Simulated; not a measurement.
# Au2Yb2P4, a composed functional: a self-consistent calculation at fixed positions

Program: an electronic-structure code (development build), plane waves with its own PAW datasets. The cell is a known structure type with other elements put in, at an estimated volume. It was generated, and needn't be a real material.

## Input

Lengths are in Å, energies in eV and positions fractional. Keys for the starting density, mixing and convergence are left out.

```yaml
crystal:
  lattice:
    - [3.829341, 0.0, 0.0]
    - [0.0, 3.829341, 0.0]
    - [0.0, 0.0, 9.710898]
  atoms:
    - { symbol: Au, position: [0.75, 0.25, 0.5] }
    - { symbol: Au, position: [0.25, 0.75, 0.5] }
    - { symbol: Yb, position: [0.25, 0.25, 0.23624] }
    - { symbol: Yb, position: [0.75, 0.75, 0.76376] }
    - { symbol: P, position: [0.75, 0.25, 0.0] }
    - { symbol: P, position: [0.25, 0.75, 0.0] }
    - { symbol: P, position: [0.75, 0.75, 0.33484] }
    - { symbol: P, position: [0.25, 0.25, 0.66516] }
kpoints:
  mp_grid: { grid: [5, 5, 2], shift: [0.5, 0.5, 0.0] }
magnetization:
  spin_polarized: false
scf:
  occupations: { method: gaussian, width: 0.0642 }
  lower_state_search: standard
hamiltonian:
  pseudopotentials: { kind: paw }
  xc: { exchange: r2scan, correlation: pbesol }
basis:
  ecutwfc: 500
```

## Result

- Free energy: -57040.2724 eV per cell, -7130.0341 eV per atom (its zero depends on the PAW datasets)
- Energy extrapolated to zero smearing: -57040.2632 eV per cell
- Valence electrons: 106
- k-points at the start of the run: 12
- Spin: not polarised

Electrons near each atom are the smooth valence density's integral over a sphere (radii in Å: Au 1.40, Yb 1.40, P 1.39). The spheres may overlap, only waves up to 11 Å⁻¹ are summed, and the values aren't ionic charges.

| Atom | Electrons |
|---|---|
| Au 1 | 18.31 |
| Au 2 | 18.31 |
| Yb 3 | 22.08 |
| Yb 4 | 22.08 |
| P 5 | 4.35 |
| P 6 | 4.35 |
| P 7 | 4.91 |
| P 8 | 4.91 |

Long-wave Fourier components of the smooth valence density, as its integral over the cell times exp(-iG·r), in electrons:

| h k l | d, Å | Re | Im |
|---|---|---|---|
| 0 0 1 | 9.711 | -27.6 | 0.00 |
| 0 0 2 | 4.855 | -5.37 | 0.00 |
| 0 1 1 | 3.562 | -31.6 | 0.00 |
| 0 1 -1 | 3.562 | 31.6 | 0.00 |
| 1 0 1 | 3.562 | -31.6 | 0.00 |
| 1 0 -1 | 3.562 | 31.6 | 0.00 |
| 0 0 3 | 3.237 | -25.6 | 0.00 |
| 0 1 2 | 3.007 | -8.76 | 0.00 |
| 0 1 -2 | 3.007 | 8.76 | 0.00 |
| 1 0 2 | 3.007 | -8.76 | 0.00 |
| 1 0 -2 | 3.007 | 8.76 | 0.00 |
| 1 1 0 | 2.708 | -9.39 | 0.00 |
| 1 -1 0 | 2.708 | 9.39 | 0.00 |
| 1 1 1 | 2.608 | -19.3 | 0.00 |

This state isn't known to be the ground state.
